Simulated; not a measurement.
# Ga4Li4S8, a composed functional: a self-consistent calculation at fixed positions

Program: an electronic-structure code (development build), plane waves with its own PAW datasets. The cell is a slab in vacuum. It was generated, and needn't be a real material.

## Input

Lengths are in Å, energies in eV and positions fractional. Keys for the starting density, mixing and convergence are left out.

```yaml
crystal:
  lattice:
    - [6.330861, 0.0, 0.0]
    - [-0.297147, -8.152719, 0.0]
    - [0.0, 0.0, 22.22555955]
  atoms:
    - { symbol: Ga, position: [0.62703, 0.836764, 0.38244257] }
    - { symbol: Ga, position: [0.144626, 0.124672, 0.61445469] }
    - { symbol: Ga, position: [0.146957, 0.391993, 0.47669661] }
    - { symbol: Ga, position: [0.620995, 0.626906, 0.51661375] }
    - { symbol: Li, position: [0.100587, 0.867874, 0.48185092] }
    - { symbol: Li, position: [0.562114, 0.070017, 0.51785084] }
    - { symbol: Li, position: [0.604125, 0.38672, 0.39763267] }
    - { symbol: Li, position: [0.091797, 0.565806, 0.61755744] }
    - { symbol: S, position: [0.007039, 0.8661, 0.38372646] }
    - { symbol: S, position: [0.487013, 0.098393, 0.61467335] }
    - { symbol: S, position: [0.473264, 0.378213, 0.48351731] }
    - { symbol: S, position: [0.993016, 0.614011, 0.52230369] }
    - { symbol: S, position: [0.495539, 0.613675, 0.60769751] }
    - { symbol: S, position: [0.960282, 0.340148, 0.39705157] }
    - { symbol: S, position: [0.026001, 0.100484, 0.53314793] }
    - { symbol: S, position: [0.514328, 0.882597, 0.47451399] }
kpoints:
  mp_grid: { grid: [3, 3, 1], shift: [0.0, 0.5, 0.0] }
magnetization:
  spin_polarized: false
scf:
  occupations: { method: fermi_dirac, width: 0.0122 }
  lower_state_search: "off"
hamiltonian:
  pseudopotentials: { kind: paw }
  xc:
    exchange: { pbe: { weight: 1.0, kappa: 1.113, mu: 0.1653 } }
    correlation: lda
efield:
  axis: 3
  dipole_correction: true
  amplitude: -0.244
basis:
  ecutwfc: 420
```

## Result

- Free energy: -23281.7495 eV per cell, -1455.1093 eV per atom (its zero depends on the PAW datasets)
- Energy extrapolated to zero smearing: -23281.7461 eV per cell
- Valence electrons: 112
- k-points at the start of the run: 5
- Spin: not polarised

Electrons near each atom are the smooth valence density's integral over a sphere (radii in Å: Ga 1.40, Li 1.40, S 1.32). The spheres may overlap, only waves up to 11 Å⁻¹ are summed, and the values aren't ionic charges.

| Atom | Electrons |
|---|---|
| Ga 1 | 11.85 |
| Ga 2 | 12.39 |
| Ga 3 | 12.43 |
| Ga 4 | 12.24 |
| Li 5 | 3.07 |
| Li 6 | 3.57 |
| Li 7 | 2.97 |
| Li 8 | 2.58 |
| S 9 | 5.12 |
| S 10 | 5.26 |
| S 11 | 5.61 |
| S 12 | 5.44 |
| S 13 | 5.28 |
| S 14 | 5.31 |
| S 15 | 5.55 |
| S 16 | 5.54 |

Long-wave Fourier components of the smooth valence density, as its integral over the cell times exp(-iG·r), in electrons:

| h k l | d, Å | Re | Im |
|---|---|---|---|
| 0 0 1 | 22.226 | -96.7 | 0.17 |
| 0 0 2 | 11.113 | 59.3 | -0.14 |
| 0 1 0 | 8.153 | -1.73 | 3.22 |
| 0 1 1 | 7.654 | 14.2 | -1.21 |
| 0 1 -1 | 7.654 | -4.23 | -3.96 |
| 0 0 3 | 7.409 | -19.4 | -0.14 |
| 0 1 2 | 6.573 | -24.9 | -1.34 |
| 0 1 -2 | 6.573 | -0.40 | 3.82 |
| 1 0 0 | 6.327 | -2.72 | -2.97 |
| 1 0 1 | 6.085 | 14.3 | 2.58 |
| 1 0 -1 | 6.085 | -9.37 | 3.00 |
| 0 0 4 | 5.556 | -4.57 | 0.60 |
| 1 0 2 | 5.498 | -18.2 | -2.41 |
| 1 0 -2 | 5.498 | 14.5 | -2.19 |

This state isn't known to be the ground state.
